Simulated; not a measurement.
# KYbS2, r2SCANh: a self-consistent calculation at fixed positions

Program: an electronic-structure code (development build), plane waves with its own PAW datasets. The cell matches entry 2020016 of the Crystallography Open Database, at 1.033 times its volume per atom.

## Input

Lengths are in Å, energies in eV and positions fractional. Keys for the starting density, mixing and convergence are left out.

```yaml
crystal:
  lattice:
    - [4.004713, 0.0, 0.0]
    - [-2.002357, 3.468184, 0.0]
    - [0.0, -2.312119, 7.349304]
  atoms:
    - { symbol: K, position: [0.0, 0.0, 0.0] }
    - { symbol: Yb, position: [0.5, 0.0, 0.5] }
    - { symbol: S, position: [0.23346, 0.46692, 0.70038] }
    - { symbol: S, position: [0.76654, 0.53308, 0.29962] }
kpoints:
  mp_grid: { grid: [3, 3, 1], shift: [0, 0, 0] }
magnetization:
  spin_polarized: false
scf:
  occupations: { method: fermi_dirac }
hamiltonian:
  pseudopotentials: { kind: paw }
  xc: r2scanh
basis:
  ecutwfc: 500
```

## Result

The hybrid ran on the mesh above. Its free energy and density were then corrected to a 5×5×3 mesh, by adding the change that an r2SCAN run showed between the two meshes.

- Free energy: -17164.6655 eV per cell, -4291.1664 eV per atom (its zero depends on the PAW datasets)
- Valence electrons: 45
- k-points at the start of the run: 4
- Spin: not polarised

Electrons near each atom are the smooth valence density's integral over a sphere (radii in Å: K 1.40, Yb 1.40, S 1.32). The spheres may overlap, only waves up to 11 Å⁻¹ are summed, and the values aren't ionic charges.

| Atom | Electrons |
|---|---|
| K 1 | 7.86 |
| Yb 2 | 21.98 |
| S 3 | 5.37 |
| S 4 | 5.37 |

Long-wave Fourier components of the smooth valence density, as its integral over the cell times exp(-iG·r), in electrons:

| h k l | d, Å | Re | Im |
|---|---|---|---|
| 0 0 1 | 7.349 | -17.5 | 0.00 |
| 0 0 2 | 3.675 | 18.2 | 0.00 |
| 1 0 0 | 3.426 | -11.2 | 0.00 |
| 0 1 -1 | 3.426 | -11.2 | 0.00 |
| 1 -1 0 | 3.426 | -11.2 | 0.00 |
| 0 1 0 | 3.308 | 16.6 | 0.00 |
| 1 0 -1 | 3.308 | 16.6 | 0.00 |
| 1 -1 1 | 3.308 | 16.6 | 0.00 |
| 1 0 1 | 2.935 | 25.9 | 0.00 |
| 1 -1 -1 | 2.935 | 25.9 | 0.00 |
| 0 1 -2 | 2.935 | 25.9 | 0.00 |
| 1 0 -2 | 2.726 | -8.64 | 0.00 |
| 0 1 1 | 2.726 | -8.64 | 0.00 |
| 1 -1 2 | 2.726 | -8.64 | 0.00 |

This state isn't known to be the ground state.
